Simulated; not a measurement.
# SnSe4Cu2Hg, r2SCAN with spin-orbit coupling: a self-consistent calculation at fixed positions

Program: an electronic-structure code (development build), plane waves with its own PAW datasets. The cell is strained, with displaced atoms. It was generated, and needn't be a real material.

## Input

Lengths are in Å, energies in eV and positions fractional. Keys for the starting density, mixing and convergence are left out.

```yaml
crystal:
  lattice:
    - [0.018442, 5.858364, 0.012744]
    - [5.905419, 0.018442, -0.020188]
    - [2.981704, 2.925921, -5.868658]
  atoms:
    - { symbol: Sn, position: [0.502463, 0.519985, 0.007101] }
    - { symbol: Se, position: [0.372763, 0.366648, 0.747667] }
    - { symbol: Se, position: [0.609587, 0.110121, 0.284641] }
    - { symbol: Se, position: [0.857431, 0.834695, 0.718592] }
    - { symbol: Se, position: [0.147285, 0.585003, 0.273693] }
    - { symbol: Cu, position: [0.756884, 0.251201, 0.452449] }
    - { symbol: Cu, position: [0.236687, 0.773538, 0.504101] }
    - { symbol: Hg, position: [0.034611, 0.006049, 0.007208] }
kpoints:
  mp_grid: { grid: [4, 4, 3], shift: [0.5, 0.0, 0.0] }
magnetization:
  noncollinear: true
  spin_orbit: true
scf:
  occupations: { method: fermi_dirac }
hamiltonian:
  pseudopotentials: { kind: paw_fr }
  xc: r2scan
basis:
  ecutwfc: 500
```

## Result

- Free energy: -54990.9295 eV per cell, -6873.8662 eV per atom (its zero depends on the PAW datasets)
- Energy extrapolated to zero smearing: -54990.9269 eV per cell
- Valence electrons: 136
- k-points at the start of the run: 24
- Spin: spinor wavefunctions, with every site's spin moment under 0.01 μB

Electrons near each atom are the smooth valence density's integral over a sphere (radii in Å: Sn 1.40, Se 1.40, Cu 1.40, Hg 1.40). The spheres may overlap, only waves up to 11 Å⁻¹ are summed, and the values aren't ionic charges.

| Atom | Electrons |
|---|---|
| Sn 1 | 12.41 |
| Se 2 | 15.13 |
| Se 3 | 15.24 |
| Se 4 | 15.24 |
| Se 5 | 15.20 |
| Cu 6 | 18.60 |
| Cu 7 | 18.54 |
| Hg 8 | 18.61 |

Long-wave Fourier components of the smooth valence density, as the integral over the cell of the density times exp(-iG·r), in electrons:

| h k l | d, Å | Re | Im |
|---|---|---|---|
| 0 0 1 | 5.865 | -13.4 | -5.73 |
| 0 1 1 | 5.289 | -7.11 | -2.33 |
| 0 1 0 | 5.260 | 4.60 | 0.40 |
| 1 0 0 | 5.250 | 4.03 | -4.78 |
| 1 0 1 | 5.232 | 4.91 | -4.34 |
| 1 1 1 | 4.172 | -5.62 | -17.7 |
| 1 -1 0 | 4.146 | -6.36 | -2.27 |
| 1 1 2 | 3.402 | 54.1 | -43.6 |
| 1 -1 -1 | 3.398 | 46.9 | -47.2 |
| 1 1 0 | 3.397 | 44.2 | 39.4 |
| 1 -1 1 | 3.373 | 60.0 | 49.5 |
| 0 1 2 | 3.270 | 24.9 | 1.65 |
| 1 0 -1 | 3.259 | 0.01 | -4.47 |
| 0 1 -1 | 3.250 | 8.52 | -0.09 |

This state isn't known to be the ground state.
